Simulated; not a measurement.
# O12K4Mo2Mn2, PBE +U: a self-consistent calculation at fixed positions

Program: an electronic-structure code (development build), plane waves with its own PAW datasets. The cell is a known structure type with other elements put in, at an estimated volume. It was generated, and needn't be a real material.

## Input

Lengths are in Å, energies in eV and positions fractional. Keys for the starting density, mixing and convergence are left out.

```yaml
crystal:
  lattice:
    - [0.0, 8.19052106, 8.19052106]
    - [4.09526053, 0.0, 4.09526053]
    - [4.09526053, 4.09526053, 0.0]
  atoms:
    - { symbol: O, position: [0.368, 0.264, 0.264], spin: 0.0 }
    - { symbol: O, position: [0.868, 0.264, 0.264], spin: 0.0 }
    - { symbol: O, position: [0.132, 0.736, 0.264], spin: 0.0 }
    - { symbol: O, position: [0.632, 0.736, 0.264], spin: 0.0 }
    - { symbol: O, position: [0.132, 0.736, 0.736], spin: 0.0 }
    - { symbol: O, position: [0.632, 0.736, 0.736], spin: 0.0 }
    - { symbol: O, position: [0.368, 0.264, 0.736], spin: 0.0 }
    - { symbol: O, position: [0.868, 0.264, 0.736], spin: 0.0 }
    - { symbol: O, position: [0.132, 0.264, 0.736], spin: 0.0 }
    - { symbol: O, position: [0.632, 0.264, 0.736], spin: 0.0 }
    - { symbol: O, position: [0.368, 0.736, 0.264], spin: 0.0 }
    - { symbol: O, position: [0.868, 0.736, 0.264], spin: 0.0 }
    - { symbol: K, position: [0.125, 0.25, 0.25], spin: 0.0 }
    - { symbol: K, position: [0.625, 0.25, 0.25], spin: 0.0 }
    - { symbol: K, position: [0.375, 0.75, 0.75], spin: 0.0 }
    - { symbol: K, position: [0.875, 0.75, 0.75], spin: 0.0 }
    - { symbol: Mo, position: [0.25, 0.5, 0.5], spin: 2.0 }
    - { symbol: Mo, position: [0.75, 0.5, 0.5], spin: -2.0 }
    - { symbol: Mn, position: [0.0, 0.0, 0.0], spin: 4.5 }
    - { symbol: Mn, position: [0.5, 0.0, 0.0], spin: -4.5 }
kpoints:
  mp_grid: { grid: [2, 4, 4], shift: [0.0, 0.0, 0.0] }
magnetization:
  spin_polarized: true
scf:
  occupations: { method: gaussian, width: 0.0254 }
hamiltonian:
  pseudopotentials: { kind: paw }
  xc: pbe
  hubbard:
    projectors: all-electron-ortho-atomic
    sites: [{ species: Mn, l: d, u_eff: 6.14 }]
basis:
  ecutwfc: 420
```

## Result

- Free energy: -30668.5530 eV per cell, -1533.4276 eV per atom (its zero depends on the PAW datasets)
- Energy extrapolated to zero smearing: -30668.5479 eV per cell
- Valence electrons: 166
- k-points at the start of the run: 20 (the crystal's symmetry wasn't imposed)
- Spin: collinear
- Total spin moment of the cell: about -6.0 μB

Electrons near each atom are the smooth valence density's integral over a sphere (radii in Å: O 0.95, K 1.40, Mo 1.40, Mn 1.40). The spheres may overlap, only waves up to 11 Å⁻¹ are summed, and the values aren't ionic charges. The spin moments are the program's own, from other spheres that don't overlap.

| Atom | Electrons | Spin moment, μB |
|---|---|---|
| O 1 | 5.61 | 0.27 |
| O 2 | 5.62 | 0.26 |
| O 3 | 5.61 | 0.27 |
| O 4 | 5.62 | 0.25 |
| O 5 | 5.62 | 0.26 |
| O 6 | 5.61 | 0.26 |
| O 7 | 5.62 | 0.25 |
| O 8 | 5.61 | 0.27 |
| O 9 | 5.62 | 0.26 |
| O 10 | 5.61 | 0.26 |
| O 11 | 5.61 | 0.27 |
| O 12 | 5.62 | 0.26 |
| K 13 | 7.88 | 0.00 |
| K 14 | 7.88 | 0.00 |
| K 15 | 7.88 | 0.00 |
| K 16 | 7.88 | 0.00 |
| Mo 17 | 13.56 | -0.10 |
| Mo 18 | 13.56 | -0.10 |
| Mn 19 | 14.04 | -4.06 |
| Mn 20 | 14.04 | -4.06 |

Long-wave Fourier components of the smooth valence density, as its integral over the cell times exp(-iG·r), in electrons:

| h k l | d, Å | Re | Im |
|---|---|---|---|
| 0 0 1 | 4.729 | -1.69 | 0.00 |
| 0 1 0 | 4.729 | -1.70 | 0.00 |
| 2 0 0 | 4.729 | -1.70 | 0.00 |
| 2 1 1 | 4.729 | -1.70 | 0.00 |
| 0 1 1 | 4.095 | 38.4 | 0.00 |
| 2 0 1 | 4.095 | 38.4 | 0.00 |
| 2 1 0 | 4.095 | 38.4 | 0.00 |
| 0 1 -1 | 2.896 | 36.9 | 0.00 |
| 2 0 -1 | 2.896 | 36.9 | 0.00 |
| 2 1 2 | 2.896 | 36.9 | 0.00 |
| 2 -1 0 | 2.896 | 36.9 | 0.00 |
| 2 2 1 | 2.896 | 36.9 | 0.00 |
| 4 1 1 | 2.896 | 36.9 | 0.00 |
| 1 2 1 | 2.769 | -0.02 | 0.00 |

This state isn't known to be the ground state.
